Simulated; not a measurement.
# CeNi2Pb5, r2SCAN: a self-consistent calculation at fixed positions

Program: an electronic-structure code (development build), plane waves with its own PAW datasets. The cell is a known structure type with other elements put in, at an estimated volume. It was generated, and needn't be a real material.

## Input

Lengths are in Å, energies in eV and positions fractional. Keys for the starting density, mixing and convergence are left out.

```yaml
crystal:
  lattice:
    - [0.0, 0.0, 4.695267]
    - [4.124253, -5.63126, 2.347634]
    - [4.124253, 5.63126, -2.347634]
  atoms:
    - { symbol: Ce, position: [0.0, 0.0, 0.0] }
    - { symbol: Ni, position: [0.7629, 0.7371, 0.2629] }
    - { symbol: Ni, position: [0.2371, 0.2629, 0.7371] }
    - { symbol: Pb, position: [0.3413, 0.8486, 0.5312] }
    - { symbol: Pb, position: [0.6587, 0.1514, 0.4688] }
    - { symbol: Pb, position: [0.6587, 0.5312, 0.8486] }
    - { symbol: Pb, position: [0.3413, 0.4688, 0.1514] }
    - { symbol: Pb, position: [0.0, 0.5, 0.5] }
kpoints:
  mp_grid: { grid: [4, 3, 3], shift: [0.5, 0.0, 0.0] }
magnetization:
  spin_polarized: false
scf:
  occupations: { method: fermi_dirac }
  lower_state_search: standard
hamiltonian:
  pseudopotentials: { kind: paw }
  xc: r2scan
basis:
  ecutwfc: 500
```

## Result

- Free energy: -77883.4559 eV per cell, -9735.4320 eV per atom (its zero depends on the PAW datasets)
- Energy extrapolated to zero smearing: -77883.2373 eV per cell
- Valence electrons: 118
- k-points at the start of the run: 12
- Spin: not polarised

Electrons near each atom are the smooth valence density's integral over a sphere (radii in Å: Ce 1.40, Ni 1.38, Pb 1.40). The spheres may overlap, only waves up to 11 Å⁻¹ are summed, and the values aren't ionic charges.

| Atom | Electrons |
|---|---|
| Ce 1 | 9.16 |
| Ni 2 | 17.40 |
| Ni 3 | 17.40 |
| Pb 4 | 12.04 |
| Pb 5 | 12.04 |
| Pb 6 | 12.04 |
| Pb 7 | 12.04 |
| Pb 8 | 12.10 |

Long-wave Fourier components of the smooth valence density, as its integral over the cell times exp(-iG·r), in electrons:

| h k l | d, Å | Re | Im |
|---|---|---|---|
| 0 0 1 | 6.655 | -15.0 | 0.00 |
| 0 1 0 | 6.655 | -15.0 | 0.00 |
| 0 1 -1 | 5.631 | -31.4 | 0.00 |
| 1 0 0 | 4.334 | -2.25 | 0.00 |
| 1 1 -1 | 4.334 | -2.25 | 0.00 |
| 0 1 1 | 4.124 | 19.0 | 0.00 |
| 1 0 -1 | 4.080 | -19.5 | 0.00 |
| 1 1 0 | 4.080 | -19.5 | 0.00 |
| 0 1 -2 | 3.417 | 16.3 | 0.00 |
| 0 2 -1 | 3.417 | 16.3 | 0.00 |
| 0 0 2 | 3.327 | -4.86 | 0.00 |
| 0 2 0 | 3.327 | -4.86 | 0.00 |
| 1 1 -2 | 3.304 | 20.1 | 0.00 |
| 1 2 -1 | 3.304 | 20.1 | 0.00 |

This state isn't known to be the ground state.
